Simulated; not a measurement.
# O2Rb2Cu2, r2SCAN0: a self-consistent calculation at fixed positions

Program: an electronic-structure code (development build), plane waves with its own PAW datasets. The cell is a known structure type with other elements put in, at an estimated volume. It was generated, and needn't be a real material.

## Input

Lengths are in Å, energies in eV and positions fractional. Keys for the starting density, mixing and convergence are left out.

```yaml
crystal:
  lattice:
    - [-5.00771355, 0.0, 0.0]
    - [0.0, 0.0, 5.8081999]
    - [0.0, 5.04020618, 2.90409995]
  atoms:
    - { symbol: O, position: [0.75, 0.1337, 0.7342] }
    - { symbol: O, position: [0.25, 0.8679, 0.2658] }
    - { symbol: Rb, position: [0.75, 0.6725, 0.655] }
    - { symbol: Rb, position: [0.25, 0.3275, 0.345] }
    - { symbol: Cu, position: [0.0, 0.0062, 0.0], spin: 1.0 }
    - { symbol: Cu, position: [0.5, 0.0062, 0.0], spin: 1.0 }
kpoints:
  mp_grid: { grid: [2, 2, 2], shift: [0, 0, 0] }
magnetization:
  spin_polarized: true
scf:
  occupations: { method: fermi_dirac, width: 0.0181 }
hamiltonian:
  pseudopotentials: { kind: paw }
  xc: r2scan0
basis:
  ecutwfc: 500
```

## Result

The hybrid ran on the mesh above. Its free energy and density were then corrected to a 4×4×4 mesh, by adding the change that an r2SCAN run showed between the two meshes.

- Free energy: -20950.8842 eV per cell, -3491.8140 eV per atom (its zero depends on the PAW datasets)
- Valence electrons: 68
- k-points at the start of the run: 6
- Spin: collinear, with every site's spin moment under 0.01 μB

Electrons near each atom are the smooth valence density's integral over a sphere (radii in Å: O 0.95, Rb 1.40, Cu 1.40). The spheres may overlap, only waves up to 11 Å⁻¹ are summed, and the values aren't ionic charges.

| Atom | Electrons |
|---|---|
| O 1 | 5.69 |
| O 2 | 5.69 |
| Rb 3 | 7.45 |
| Rb 4 | 7.45 |
| Cu 5 | 19.21 |
| Cu 6 | 19.21 |

Long-wave Fourier components of the smooth valence density, as the integral over the cell of the density times exp(-iG·r), in electrons:

| h k l | d, Å | Re | Im |
|---|---|---|---|
| 0 0 1 | 5.040 | 25.6 | 0.00 |
| 0 1 0 | 5.033 | 35.8 | -1.38 |
| 0 1 1 | 5.033 | 35.8 | -1.38 |
| 1 0 1 | 3.552 | -18.4 | 0.00 |
| 1 0 -1 | 3.552 | 18.4 | 0.00 |
| 1 1 0 | 3.550 | -1.46 | -0.03 |
| 1 1 1 | 3.550 | 1.46 | 0.03 |
| 1 -1 0 | 3.550 | 1.46 | -0.03 |
| 1 -1 -1 | 3.550 | -1.46 | 0.03 |
| 0 1 2 | 2.909 | 29.5 | -1.09 |
| 0 1 -1 | 2.909 | 29.5 | -1.09 |
| 0 2 1 | 2.904 | 45.4 | -2.33 |
| 0 0 2 | 2.520 | 16.6 | 0.00 |
| 0 2 0 | 2.516 | 22.1 | -2.06 |

This state isn't known to be the ground state.
